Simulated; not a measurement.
# La2Ba2C2O6, r2SCAN: a self-consistent calculation at fixed positions

Program: an electronic-structure code (development build), plane waves with its own PAW datasets. The cell is a known structure type with other elements put in, at an estimated volume. It was generated, and needn't be a real material.

## Input

Lengths are in Å, energies in eV and positions fractional. Keys for the starting density, mixing and convergence are left out.

```yaml
crystal:
  lattice:
    - [5.447993, 0.0, 0.0]
    - [-2.723997, 4.718102, 0.0]
    - [0.0, 0.0, 13.176637]
  atoms:
    - { symbol: La, position: [0.3333, 0.6667, 0.305] }
    - { symbol: La, position: [0.6666, 0.3333, 0.805] }
    - { symbol: Ba, position: [0.3333, 0.6667, 0.0] }
    - { symbol: Ba, position: [0.6666, 0.3333, 0.5] }
    - { symbol: C, position: [0.0, 0.0, 0.422] }
    - { symbol: C, position: [0.0, 0.0, 0.922] }
    - { symbol: O, position: [0.137, 0.863, 0.425] }
    - { symbol: O, position: [0.274, 0.137, 0.925] }
    - { symbol: O, position: [0.137, 0.274, 0.425] }
    - { symbol: O, position: [0.863, 0.137, 0.925] }
    - { symbol: O, position: [0.726, 0.863, 0.425] }
    - { symbol: O, position: [0.863, 0.726, 0.925] }
kpoints:
  mp_grid: { grid: [4, 4, 2], shift: [0.0, 0.0, 0.5] }
magnetization:
  spin_polarized: false
scf:
  occupations: { method: methfessel_paxton, width: 0.0113 }
  lower_state_search: "off"
hamiltonian:
  pseudopotentials: { kind: paw }
  xc: r2scan
basis:
  ecutwfc: 500
```

## Result

- Free energy: -28377.6512 eV per cell, -2364.8043 eV per atom (its zero depends on the PAW datasets)
- Energy extrapolated to zero smearing: -28377.6509 eV per cell
- Valence electrons: 86
- k-points at the start of the run: 10
- Spin: not polarised

Electrons near each atom are the smooth valence density's integral over a sphere (radii in Å: La 1.40, Ba 1.40, C 1.06, O 0.95). The spheres may overlap, only waves up to 11 Å⁻¹ are summed, and the values aren't ionic charges.

| Atom | Electrons |
|---|---|
| La 1 | 8.10 |
| La 2 | 8.10 |
| Ba 3 | 7.34 |
| Ba 4 | 7.34 |
| C 5 | 5.86 |
| C 6 | 5.86 |
| O 7 | 5.98 |
| O 8 | 5.98 |
| O 9 | 5.98 |
| O 10 | 5.99 |
| O 11 | 5.99 |
| O 12 | 5.98 |

Long-wave Fourier components of the smooth valence density, as its integral over the cell times exp(-iG·r), in electrons:

| h k l | d, Å | Re | Im |
|---|---|---|---|
| 0 0 2 | 6.588 | 25.5 | 43.7 |
| 0 1 0 | 4.718 | 5.19 | 0.00 |
| 1 0 0 | 4.718 | 5.18 | 0.00 |
| 1 -1 0 | 4.718 | 5.18 | 0.00 |
| 0 1 1 | 4.442 | 12.8 | 1.23 |
| 0 1 -1 | 4.442 | -12.8 | 1.23 |
| 1 0 1 | 4.442 | -12.8 | -1.23 |
| 1 0 -1 | 4.442 | 12.8 | -1.22 |
| 1 -1 1 | 4.442 | 12.8 | 1.23 |
| 1 -1 -1 | 4.442 | -12.8 | 1.22 |
| 0 1 2 | 3.836 | 9.03 | 9.91 |
| 0 1 -2 | 3.836 | 9.03 | -9.91 |
| 1 0 2 | 3.836 | 9.03 | 9.91 |
| 1 0 -2 | 3.836 | 9.03 | -9.91 |

This state isn't known to be the ground state.
